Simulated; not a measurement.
# CsAs3Zn4, PBE: a self-consistent calculation at fixed positions

Program: an electronic-structure code (development build), plane waves with its own PAW datasets. The cell is a crystal's, with a point defect. It was generated, and needn't be a real material.

## Input

Lengths are in Å, energies in eV and positions fractional. Keys for the starting density, mixing and convergence are left out.

```yaml
crystal:
  lattice:
    - [4.221332, -0.035703, -0.056851]
    - [-0.035703, 4.212353, -0.016063]
    - [-0.143812, -0.040634, 10.48442]
  atoms:
    - { symbol: Cs, position: [0.996748, 0.975615, 0.488394] }
    - { symbol: As, position: [0.9848, 0.488597, 0.16376] }
    - { symbol: Zn, position: [0.551153, 0.980849, 0.157643] }
    - { symbol: Zn, position: [0.014182, 0.479123, 0.846549] }
    - { symbol: Zn, position: [0.514399, 0.02687, 0.846556] }
    - { symbol: As, position: [0.49219, 0.49023, 0.292656] }
    - { symbol: Zn, position: [0.503953, 0.54428, 0.71438] }
    - { symbol: As, position: [0.033512, 0.999017, 0.0039] }
kpoints:
  mp_grid: { grid: [4, 4, 2], shift: [0.5, 0.0, 0.5] }
magnetization:
  spin_polarized: false
scf:
  occupations: { method: fermi_dirac }
  lower_state_search: "off"
hamiltonian:
  pseudopotentials: { kind: paw }
  xc: pbe
basis:
  ecutwfc: 420
```

## Result

- Free energy: -33514.5912 eV per cell, -4189.3239 eV per atom (its zero depends on the PAW datasets)
- Energy extrapolated to zero smearing: -33514.5395 eV per cell
- Valence electrons: 102
- k-points at the start of the run: 16
- Spin: not polarised

Electrons near each atom are the smooth valence density's integral over a sphere (radii in Å: Cs 1.40, As 1.40, Zn 1.40). The spheres may overlap, only waves up to 11 Å⁻¹ are summed, and the values aren't ionic charges.

| Atom | Electrons |
|---|---|
| Cs 1 | 6.71 |
| As 2 | 14.07 |
| Zn 3 | 11.30 |
| Zn 4 | 11.22 |
| Zn 5 | 11.24 |
| As 6 | 14.15 |
| Zn 7 | 11.26 |
| As 8 | 14.12 |

Long-wave Fourier components of the smooth valence density, as its integral over the cell times exp(-iG·r), in electrons:

| h k l | d, Å | Re | Im |
|---|---|---|---|
| 0 0 1 | 10.481 | 26.9 | -6.55 |
| 0 0 2 | 5.241 | -19.4 | 0.96 |
| 1 0 0 | 4.220 | -2.56 | 1.49 |
| 0 1 0 | 4.212 | -6.89 | 0.19 |
| 1 0 -1 | 3.952 | 10.4 | 0.80 |
| 0 1 -1 | 3.919 | 12.1 | -6.05 |
| 0 1 1 | 3.897 | 10.8 | 1.17 |
| 1 0 1 | 3.878 | 15.6 | -1.19 |
| 0 0 3 | 3.494 | -16.6 | 1.14 |
| 1 0 -2 | 3.331 | 25.9 | -0.19 |
| 0 1 -2 | 3.296 | 28.2 | 0.34 |
| 0 1 2 | 3.270 | 36.2 | -0.70 |
| 1 0 2 | 3.244 | 32.7 | -6.70 |
| 1 -1 0 | 3.007 | -3.24 | 3.98 |

This state isn't known to be the ground state.
